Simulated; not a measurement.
# I4Tl2Ag2, PBE: a self-consistent calculation at fixed positions

Program: an electronic-structure code (development build), plane waves with its own PAW datasets. The cell is strained, with displaced atoms. It was generated, and needn't be a real material.

## Input

Lengths are in Å, energies in eV and positions fractional. Keys for the starting density, mixing and convergence are left out.

```yaml
crystal:
  lattice:
    - [-4.199573, 4.181655, 3.856335]
    - [4.182486, -4.179701, 3.835605]
    - [4.217456, 4.197584, -3.854209]
  atoms:
    - { symbol: I, position: [0.683881, 0.164922, 0.84369] }
    - { symbol: I, position: [0.161061, 0.318331, 0.511769] }
    - { symbol: I, position: [0.311751, 0.787028, 0.129056] }
    - { symbol: I, position: [0.838769, 0.67002, 0.519458] }
    - { symbol: Tl, position: [0.248405, 0.226265, 0.001352] }
    - { symbol: Tl, position: [0.723028, 0.752626, 0.005396] }
    - { symbol: Ag, position: [0.281469, 0.72944, 0.50331] }
    - { symbol: Ag, position: [0.780522, 0.248408, 0.486909] }
kpoints:
  mp_grid: { grid: [3, 3, 3], shift: [0.5, 0.0, 0.5] }
magnetization:
  spin_polarized: false
scf:
  occupations: { method: fermi_dirac }
  lower_state_search: "off"
hamiltonian:
  pseudopotentials: { kind: paw }
  xc: pbe
basis:
  ecutwfc: 420
```

## Result

- Free energy: -68124.0521 eV per cell, -8515.5065 eV per atom (its zero depends on the PAW datasets)
- Energy extrapolated to zero smearing: -68124.0521 eV per cell
- Valence electrons: 132
- k-points at the start of the run: 14
- Spin: not polarised

Electrons near each atom are the smooth valence density's integral over a sphere (radii in Å: I 1.40, Tl 1.40, Ag 1.40). The spheres may overlap, only waves up to 11 Å⁻¹ are summed, and the values aren't ionic charges.

| Atom | Electrons |
|---|---|
| I 1 | 15.09 |
| I 2 | 15.20 |
| I 3 | 15.08 |
| I 4 | 15.10 |
| Tl 5 | 11.11 |
| Tl 6 | 11.13 |
| Ag 7 | 18.00 |
| Ag 8 | 18.10 |

Long-wave Fourier components of the smooth valence density, as its integral over the cell times exp(-iG·r), in electrons:

| h k l | d, Å | Re | Im |
|---|---|---|---|
| 0 0 1 | 5.945 | -23.3 | 2.94 |
| 1 -1 0 | 5.920 | -25.3 | 12.7 |
| 1 0 -1 | 5.685 | -4.46 | -2.32 |
| 1 0 0 | 5.668 | 2.24 | -0.24 |
| 0 1 -1 | 5.665 | 4.50 | 1.13 |
| 0 1 0 | 5.660 | -2.53 | 1.18 |
| 1 -1 -1 | 4.200 | 17.3 | -5.28 |
| 1 -1 1 | 4.190 | 19.1 | -4.45 |
| 1 1 -1 | 3.846 | 2.57 | 6.70 |
| 1 0 -2 | 3.384 | 33.3 | -2.23 |
| 0 1 -2 | 3.377 | -36.1 | -2.01 |
| 2 -1 -1 | 3.375 | -36.3 | 0.38 |
| 0 1 1 | 3.374 | 31.8 | 4.47 |
| 1 0 1 | 3.373 | -33.0 | -1.23 |

This state isn't known to be the ground state.
